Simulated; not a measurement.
# CuSe, PBE +U: a self-consistent calculation at fixed positions

Program: an electronic-structure code (development build), plane waves with its own PAW datasets. The cell is a known structure type with other elements put in, at an estimated volume. It was generated, and needn't be a real material.

## Input

Lengths are in Å, energies in eV and positions fractional. Keys for the starting density, mixing and convergence are left out.

```yaml
crystal:
  lattice:
    - [0.0, 2.6380948, 2.6380948]
    - [2.6380948, 0.0, 2.6380948]
    - [2.6380948, 2.6380948, 0.0]
  atoms:
    - { symbol: Cu, position: [0.0, 0.0, 0.0], spin: 1.0 }
    - { symbol: Se, position: [0.5, 0.5, 0.5] }
kpoints:
  mp_grid: { grid: [6, 6, 6], shift: [0.0, 0.0, 0.0] }
magnetization:
  spin_polarized: true
scf:
  occupations: { method: fermi_dirac, width: 0.0499 }
hamiltonian:
  pseudopotentials: { kind: paw }
  xc: pbe
  hubbard:
    projectors: all-electron-ortho-atomic
    sites: [{ species: Cu, l: d, u_eff: 5.28 }]
basis:
  ecutwfc: 420
```

## Result

- Free energy: -12093.6478 eV per cell, -6046.8239 eV per atom (its zero depends on the PAW datasets)
- Energy extrapolated to zero smearing: -12093.6425 eV per cell
- Valence electrons: 35
- k-points at the start of the run: 16
- Spin: collinear, with every site's spin moment under 0.01 μB

Electrons near each atom are the smooth valence density's integral over a sphere (radii in Å: Cu 1.40, Se 1.40). The spheres may overlap, only waves up to 11 Å⁻¹ are summed, and the values aren't ionic charges.

| Atom | Electrons |
|---|---|
| Cu 1 | 18.49 |
| Se 2 | 14.97 |

Eigenvalues of the Hubbard occupation matrices (spin up; spin down):

- Cu 1 3d: 0.96 0.96 1.00 1.00 1.00; 0.96 0.96 1.00 1.00 1.00

Long-wave Fourier components of the smooth valence density, as the integral over the cell of the density times exp(-iG·r), in electrons:

| h k l | d, Å | Re | Im |
|---|---|---|---|
| 0 0 1 | 3.046 | 3.74 | 0.00 |
| 0 1 0 | 3.046 | 3.74 | 0.00 |
| 1 0 0 | 3.046 | 3.74 | 0.00 |
| 1 1 1 | 3.046 | 3.74 | 0.00 |
| 0 1 1 | 2.638 | 23.5 | 0.00 |
| 1 0 1 | 2.638 | 23.5 | 0.00 |
| 1 1 0 | 2.638 | 23.5 | 0.00 |
| 0 1 -1 | 1.865 | 18.0 | 0.00 |
| 1 0 -1 | 1.865 | 18.0 | 0.00 |
| 1 1 2 | 1.865 | 18.0 | 0.00 |
| 1 -1 0 | 1.865 | 18.0 | 0.00 |
| 1 2 1 | 1.865 | 18.0 | 0.00 |
| 2 1 1 | 1.865 | 18.0 | 0.00 |
| 0 1 2 | 1.591 | 3.22 | 0.00 |

This state isn't known to be the ground state.
